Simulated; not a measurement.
# Pt4Zr4Ge4, r2SCAN: a self-consistent calculation at fixed positions

Program: an electronic-structure code (development build), plane waves with its own PAW datasets. The cell is a known structure type with other elements put in, at an estimated volume, with no exact symmetry. It was generated, and needn't be a real material.

## Input

Lengths are in Å, energies in eV and positions fractional. Keys for the starting density, mixing and convergence are left out.

```yaml
crystal:
  lattice:
    - [6.37068229, 0.00789573, -0.00028338]
    - [0.00471397, 3.85809199, 0.02940938]
    - [-0.00032613, 0.05670489, 7.47825811]
  atoms:
    - { symbol: Pt, position: [0.139308, 0.265295, 0.063525] }
    - { symbol: Pt, position: [0.364638, 0.747918, 0.567805] }
    - { symbol: Pt, position: [0.653992, 0.266944, 0.436337] }
    - { symbol: Pt, position: [0.850736, 0.742912, 0.93294] }
    - { symbol: Zr, position: [0.02148, 0.237316, 0.687081] }
    - { symbol: Zr, position: [0.48613, 0.742042, 0.182707] }
    - { symbol: Zr, position: [0.522384, 0.265631, 0.81784] }
    - { symbol: Zr, position: [0.986566, 0.758635, 0.329177] }
    - { symbol: Ge, position: [0.24459, 0.245446, 0.355511] }
    - { symbol: Ge, position: [0.250961, 0.748695, 0.881337] }
    - { symbol: Ge, position: [0.767113, 0.220271, 0.11491] }
    - { symbol: Ge, position: [0.734112, 0.755737, 0.629993] }
kpoints:
  mp_grid: { grid: [3, 5, 3], shift: [0.0, 0.0, 0.0] }
magnetization:
  spin_polarized: false
scf:
  occupations: { method: fermi_dirac }
  lower_state_search: "off"
hamiltonian:
  pseudopotentials: { kind: paw }
  xc: r2scan
basis:
  ecutwfc: 500
```

## Result

- Free energy: -84149.0369 eV per cell, -7012.4197 eV per atom (its zero depends on the PAW datasets)
- Energy extrapolated to zero smearing: -84148.9989 eV per cell
- Valence electrons: 176
- k-points at the start of the run: 23
- Spin: not polarised

Electrons near each atom are the smooth valence density's integral over a sphere (radii in Å: Pt 1.40, Zr 1.40, Ge 1.40). The spheres may overlap, only waves up to 11 Å⁻¹ are summed, and the values aren't ionic charges.

| Atom | Electrons |
|---|---|
| Pt 1 | 17.55 |
| Pt 2 | 17.40 |
| Pt 3 | 17.39 |
| Pt 4 | 17.52 |
| Zr 5 | 10.17 |
| Zr 6 | 10.22 |
| Zr 7 | 10.29 |
| Zr 8 | 10.28 |
| Ge 9 | 13.83 |
| Ge 10 | 13.78 |
| Ge 11 | 13.85 |
| Ge 12 | 13.93 |

Long-wave Fourier components of the smooth valence density, as the integral over the cell of the density times exp(-iG·r), in electrons:

| h k l | d, Å | Re | Im |
|---|---|---|---|
| 0 0 1 | 7.478 | 2.02 | 0.63 |
| 1 0 0 | 6.371 | 0.53 | 1.67 |
| 1 0 -1 | 4.850 | 21.7 | 1.54 |
| 1 0 1 | 4.849 | 17.4 | -3.56 |
| 0 1 0 | 3.858 | -0.87 | 0.36 |
| 0 0 2 | 3.739 | 15.0 | 0.69 |
| 0 1 1 | 3.450 | -24.5 | -2.14 |
| 0 1 -1 | 3.407 | 24.3 | -0.64 |
| 1 1 0 | 3.304 | 1.74 | -2.70 |
| 1 -1 0 | 3.296 | 1.92 | 5.66 |
| 1 0 -2 | 3.225 | -10.3 | 1.41 |
| 1 0 2 | 3.224 | 11.7 | 5.22 |
| 2 0 0 | 3.185 | -26.1 | -1.39 |
| 1 1 1 | 3.036 | -4.39 | 3.01 |

This state isn't known to be the ground state.
